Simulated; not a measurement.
# Sr2Ni2N4, PBE: a self-consistent calculation at fixed positions

Program: an electronic-structure code (development build), plane waves with its own PAW datasets. The cell is a known structure type with other elements put in, then strained and with its atoms displaced. It was generated, and needn't be a real material.

## Input

Lengths are in Å, energies in eV and positions fractional. Keys for the starting density, mixing and convergence are left out.

```yaml
crystal:
  lattice:
    - [3.570575, -0.016702, 0.028588]
    - [1.823444, -8.316692, -0.076013]
    - [-0.031254, -0.043216, -3.896192]
  atoms:
    - { symbol: Sr, position: [0.31969, 0.338536, 0.748845] }
    - { symbol: Sr, position: [0.665395, 0.685074, 0.279264] }
    - { symbol: Ni, position: [0.0287, 0.852817, 0.69879] }
    - { symbol: Ni, position: [0.982737, 0.124239, 0.271212] }
    - { symbol: "N", position: [0.902276, 0.107889, 0.711588] }
    - { symbol: "N", position: [0.98198, 0.877559, 0.260126] }
    - { symbol: "N", position: [0.194242, 0.645463, 0.691248] }
    - { symbol: "N", position: [0.814493, 0.35178, 0.25698] }
kpoints:
  mp_grid: { grid: [5, 2, 5], shift: [0.5, 0.0, 0.5] }
magnetization:
  spin_polarized: false
scf:
  occupations: { method: fermi_dirac }
  lower_state_search: "off"
hamiltonian:
  pseudopotentials: { kind: paw }
  xc: pbe
basis:
  ecutwfc: 420
```

## Result

- Free energy: -20301.0887 eV per cell, -2537.6361 eV per atom (its zero depends on the PAW datasets)
- Energy extrapolated to zero smearing: -20300.9314 eV per cell
- Valence electrons: 76
- k-points at the start of the run: 26
- Spin: not polarised

Electrons near each atom are the smooth valence density's integral over a sphere (radii in Å: Sr 1.40, Ni 1.38, N 1.02). The spheres may overlap, only waves up to 11 Å⁻¹ are summed, and the values aren't ionic charges.

| Atom | Electrons |
|---|---|
| Sr 1 | 8.18 |
| Sr 2 | 8.40 |
| Ni 3 | 18.67 |
| Ni 4 | 18.19 |
| N 5 | 4.74 |
| N 6 | 4.88 |
| N 7 | 4.82 |
| N 8 | 4.64 |

Long-wave Fourier components of the smooth valence density, as its integral over the cell times exp(-iG·r), in electrons:

| h k l | d, Å | Re | Im |
|---|---|---|---|
| 0 1 0 | 8.306 | 15.8 | 2.51 |
| 0 2 0 | 4.153 | -12.6 | 0.53 |
| 0 0 1 | 3.895 | -10.8 | -0.94 |
| 0 1 1 | 3.557 | -15.8 | -6.24 |
| 1 1 0 | 3.497 | 25.6 | 3.58 |
| 0 1 -1 | 3.497 | 8.61 | -1.33 |
| 1 0 0 | 3.484 | 32.8 | 1.28 |
| 1 2 0 | 3.014 | 4.81 | 0.25 |
| 1 -1 0 | 2.988 | 20.7 | 0.98 |
| 0 2 1 | 2.873 | -17.9 | -1.92 |
| 0 2 -1 | 2.810 | 21.4 | 1.67 |
| 0 3 0 | 2.769 | -10.5 | -6.82 |
| 1 0 -1 | 2.623 | -20.9 | 1.63 |
| 1 1 -1 | 2.617 | 19.4 | -2.16 |

This state isn't known to be the ground state.
